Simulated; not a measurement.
# AuCoO2, PBE: a self-consistent calculation at fixed positions

Program: an electronic-structure code (development build), plane waves with its own PAW datasets. The cell is a known structure type with other elements put in, at an estimated volume. It was generated, and needn't be a real material.

## Input

Lengths are in Å, energies in eV and positions fractional. Keys for the starting density, mixing and convergence are left out.

```yaml
crystal:
  lattice:
    - [0.71765008, -2.91077103, 0.0]
    - [0.71765008, -1.36691459, -2.56985252]
    - [5.54419964, 2.91077103, 0.0]
  atoms:
    - { symbol: Au, position: [0.0, 0.0, 0.0] }
    - { symbol: Co, position: [0.0, 0.5, 0.5], spin: 3, spin_axis: [1.0, 0.0, 0.0] }
    - { symbol: O, position: [0.222, 0.889, 0.333] }
    - { symbol: O, position: [0.778, 0.111, 0.667] }
kpoints:
  mp_grid: { grid: [7, 7, 3], shift: [0.0, 0.0, 0.5] }
magnetization:
  noncollinear: true
  spin_orbit: false
  spin_spiral: { q: [-0.482, -0.034, 0.168] }
scf:
  occupations: { method: fermi_dirac }
hamiltonian:
  pseudopotentials: { kind: paw }
  xc: pbe
basis:
  ecutwfc: 420
```

## Result

- Free energy: -19408.0393 eV per cell, -4852.0098 eV per atom (its zero depends on the PAW datasets)
- Energy extrapolated to zero smearing: -19408.0231 eV per cell
- Valence electrons: 48
- k-points at the start of the run: 74
- Spin: spinor wavefunctions, with every site's spin moment under 0.01 μB

Electrons near each atom are the smooth valence density's integral over a sphere (radii in Å: Au 1.40, Co 1.39, O 0.95). The spheres may overlap, only waves up to 11 Å⁻¹ are summed, and the values aren't ionic charges.

| Atom | Electrons |
|---|---|
| Au 1 | 17.97 |
| Co 2 | 17.11 |
| O 3 | 5.65 |
| O 4 | 5.65 |

Long-wave Fourier components of the smooth valence density, as its integral over the cell times exp(-iG·r), in electrons:

| h k l | d, Å | Re | Im |
|---|---|---|---|
| 0 0 1 | 6.018 | -4.41 | 0.00 |
| 0 0 2 | 3.009 | 19.9 | 0.00 |
| 1 1 0 | 2.570 | 4.45 | 0.00 |
| 0 1 0 | 2.570 | 4.45 | 0.00 |
| 1 0 -1 | 2.570 | 4.45 | 0.00 |
| 0 1 1 | 2.495 | 22.2 | 0.00 |
| 1 0 0 | 2.495 | 22.2 | 0.00 |
| 1 1 -1 | 2.495 | 22.2 | 0.00 |
| 1 0 -2 | 2.251 | 12.5 | 0.00 |
| 1 1 1 | 2.251 | 12.5 | 0.00 |
| 0 1 -1 | 2.251 | 12.5 | 0.00 |
| 1 0 1 | 2.108 | -8.26 | 0.00 |
| 0 1 2 | 2.108 | -8.26 | 0.00 |
| 1 1 -2 | 2.108 | -8.26 | 0.00 |

This state isn't known to be the ground state.
